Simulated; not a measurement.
# Cu4Cl4Sn2, a composed functional: a self-consistent calculation at fixed positions

Program: an electronic-structure code (development build), plane waves with its own PAW datasets. The cell is a known structure type with other elements put in, at an estimated volume. It was generated, and needn't be a real material.

## Input

Lengths are in Å, energies in eV and positions fractional. Keys for the starting density, mixing and convergence are left out.

```yaml
crystal:
  lattice:
    - [-4.025069, 5.171733, 0.0]
    - [4.025069, 0.0, 5.227293]
    - [4.025069, 5.171733, 0.0]
  atoms:
    - { symbol: Cu, position: [0.5, 0.0, 0.5] }
    - { symbol: Cu, position: [0.5, 0.0, 0.0] }
    - { symbol: Cu, position: [0.0, 0.5, 0.5] }
    - { symbol: Cu, position: [0.5, 0.5, 0.5] }
    - { symbol: Cl, position: [0.32431, 0.64862, 0.92569] }
    - { symbol: Cl, position: [0.92569, 0.85138, 0.32431] }
    - { symbol: Cl, position: [0.67569, 0.35138, 0.07431] }
    - { symbol: Cl, position: [0.07431, 0.14862, 0.67569] }
    - { symbol: Sn, position: [0.625, 0.25, 0.625] }
    - { symbol: Sn, position: [0.375, 0.75, 0.375] }
kpoints:
  mp_grid: { grid: [4, 4, 4], shift: [0.0, 0.0, 0.0] }
magnetization:
  spin_polarized: false
scf:
  occupations: { method: fermi_dirac }
  lower_state_search: "off"
hamiltonian:
  pseudopotentials: { kind: paw }
  xc: { exchange: { pbe: 0.37, slater: 0.63 }, correlation: pbesol }
basis:
  ecutwfc: 420
```

## Result

- Free energy: -42263.9880 eV per cell, -4226.3988 eV per atom (its zero depends on the PAW datasets)
- Energy extrapolated to zero smearing: -42263.8869 eV per cell
- Valence electrons: 132
- k-points at the start of the run: 18
- Spin: not polarised

Electrons near each atom are the smooth valence density's integral over a sphere (radii in Å: Cu 1.40, Cl 1.28, Sn 1.40). The spheres may overlap, only waves up to 11 Å⁻¹ are summed, and the values aren't ionic charges.

| Atom | Electrons |
|---|---|
| Cu 1 | 19.25 |
| Cu 2 | 19.25 |
| Cu 3 | 19.25 |
| Cu 4 | 19.25 |
| Cl 5 | 6.09 |
| Cl 6 | 6.09 |
| Cl 7 | 6.09 |
| Cl 8 | 6.09 |
| Sn 9 | 13.46 |
| Sn 10 | 13.46 |

Long-wave Fourier components of the smooth valence density, as its integral over the cell times exp(-iG·r), in electrons:

| h k l | d, Å | Re | Im |
|---|---|---|---|
| 0 0 1 | 5.429 | -45.7 | 0.00 |
| 0 1 1 | 5.429 | 45.7 | 0.00 |
| 1 0 0 | 5.429 | -45.7 | 0.00 |
| 1 -1 0 | 5.429 | -45.7 | 0.00 |
| 1 1 1 | 3.676 | -4.88 | 0.00 |
| 1 -1 1 | 3.676 | 4.88 | 0.00 |
| 1 0 -1 | 3.189 | 5.18 | 0.00 |
| 1 -2 -1 | 3.189 | -5.18 | 0.00 |
| 0 1 2 | 3.176 | -31.9 | 0.00 |
| 2 -1 0 | 3.176 | 31.9 | 0.00 |
| 0 1 -1 | 3.055 | 9.44 | 0.00 |
| 0 2 1 | 3.055 | -9.44 | 0.00 |
| 1 1 0 | 3.055 | -9.44 | 0.00 |
| 1 -2 0 | 3.055 | -9.44 | 0.00 |

This state isn't known to be the ground state.
